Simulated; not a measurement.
# HgO, r2SCAN: a self-consistent calculation at fixed positions

Program: an electronic-structure code (development build), plane waves with its own PAW datasets. The cell is a known structure type with other elements put in, then strained and with its atoms displaced. It was generated, and needn't be a real material.

## Input

Lengths are in Å, energies in eV and positions fractional. Keys for the starting density, mixing and convergence are left out.

```yaml
crystal:
  lattice:
    - [0.002687, 2.41286, 2.430703]
    - [2.418377, 0.002, 2.431391]
    - [2.422633, 2.417803, -0.002256]
  atoms:
    - { symbol: Hg, position: [0.999393, 0.934395, 0.001242] }
    - { symbol: O, position: [0.45646, 0.567441, 0.424872] }
kpoints:
  mp_grid: { grid: [6, 6, 6], shift: [0.5, 0.0, 0.5] }
magnetization:
  spin_polarized: false
scf:
  occupations: { method: fermi_dirac }
hamiltonian:
  pseudopotentials: { kind: paw }
  xc: r2scan
basis:
  ecutwfc: 500
```

## Result

- Free energy: -14394.0937 eV per cell, -7197.0468 eV per atom (its zero depends on the PAW datasets)
- Energy extrapolated to zero smearing: -14394.0868 eV per cell
- Valence electrons: 26
- k-points at the start of the run: 108
- Spin: not polarised

Electrons near each atom are the smooth valence density's integral over a sphere (radii in Å: Hg 1.40, O 0.95). The spheres may overlap, only waves up to 11 Å⁻¹ are summed, and the values aren't ionic charges.

| Atom | Electrons |
|---|---|
| Hg 1 | 18.55 |
| O 2 | 5.58 |

Long-wave Fourier components of the smooth valence density, as the integral over the cell of the density times exp(-iG·r), in electrons:

| h k l | d, Å | Re | Im |
|---|---|---|---|
| 0 0 1 | 2.801 | 8.00 | -2.01 |
| 1 1 1 | 2.797 | 6.77 | 3.32 |
| 0 1 0 | 2.794 | 6.92 | 6.43 |
| 1 0 0 | 2.793 | 7.67 | -1.10 |
| 1 1 0 | 2.432 | 13.1 | 3.58 |
| 0 1 1 | 2.419 | 13.1 | 4.19 |
| 1 0 1 | 2.414 | 12.9 | 2.49 |
| 1 0 -1 | 1.716 | 8.23 | -0.39 |
| 1 2 1 | 1.715 | 6.34 | 4.12 |
| 0 1 -1 | 1.714 | 6.88 | 0.63 |
| 2 1 1 | 1.712 | 7.38 | 3.68 |
| 1 1 2 | 1.711 | 7.09 | 3.96 |
| 1 -1 0 | 1.706 | 7.16 | -0.88 |
| 1 1 -1 | 1.466 | 2.37 | 2.65 |

This state isn't known to be the ground state.
